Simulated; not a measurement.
# CH4, r2SCAN: a self-consistent calculation at fixed positions

Program: an electronic-structure code (development build), plane waves with its own PAW datasets. The system is an isolated atom, molecule or cluster in a periodic box.

## Input

Lengths are in Å, energies in eV and positions fractional. Keys for the starting density, mixing and convergence are left out.

```yaml
crystal:
  lattice:
    - [10.56386, 0.0, 0.0]
    - [0.0, 10.481576, 0.0]
    - [0.0, 0.0, 10.448988]
  atoms:
    - { symbol: C, position: [0.503052347, 0.513676144, 0.499964403] }
    - { symbol: H, position: [0.4297416, 0.563396957, 0.450109738] }
    - { symbol: H, position: [0.551853711, 0.566884787, 0.565533988] }
    - { symbol: H, position: [0.5702584, 0.477133497, 0.434466012] }
    - { symbol: H, position: [0.463158609, 0.433115213, 0.540501582] }
kpoints:
  mp_grid: { grid: [1, 1, 1], shift: [0.0, 0.0, 0.0] }
magnetization:
  spin_polarized: false
scf:
  occupations: { method: gaussian, width: 0.1438 }
  lower_state_search: "off"
hamiltonian:
  pseudopotentials: { kind: paw }
  xc: r2scan
basis:
  ecutwfc: 500
```

## Result

- Free energy: -316.5027 eV per cell, -63.3005 eV per atom (its zero depends on the PAW datasets)
- Energy extrapolated to zero smearing: -316.5027 eV per cell
- Valence electrons: 8
- k-points at the start of the run: 1
- Spin: not polarised

Electrons near each atom are the smooth valence density's integral over a sphere (radii in Å: C 1.06, H 0.66). The spheres may overlap, only waves up to 11 Å⁻¹ are summed, and the values aren't ionic charges.

| Atom | Electrons |
|---|---|
| C 1 | 4.81 |
| H 2 | 0.90 |
| H 3 | 0.96 |
| H 4 | 0.92 |
| H 5 | 0.95 |

Long-wave Fourier components of the smooth valence density, as its integral over the cell times exp(-iG·r), in electrons:

| h k l | d, Å | Re | Im |
|---|---|---|---|
| 1 0 0 | 10.564 | -7.45 | 0.16 |
| 0 1 0 | 10.482 | -7.43 | 0.57 |
| 0 0 1 | 10.449 | -7.46 | -0.06 |
| 1 1 0 | 7.441 | 6.93 | -0.69 |
| 1 -1 0 | 7.441 | 6.93 | 0.35 |
| 1 0 1 | 7.429 | 6.93 | -0.10 |
| 1 0 -1 | 7.429 | 6.97 | -0.14 |
| 0 1 1 | 7.400 | 6.94 | -0.45 |
| 0 1 -1 | 7.400 | 6.93 | -0.60 |
| 1 1 1 | 6.061 | -6.47 | 0.46 |
| 1 1 -1 | 6.061 | -6.47 | 0.77 |
| 1 -1 1 | 6.061 | -6.46 | -0.27 |
| 1 -1 -1 | 6.061 | -6.49 | -0.42 |
| 2 0 0 | 5.282 | 6.02 | -0.27 |

This state isn't known to be the ground state.
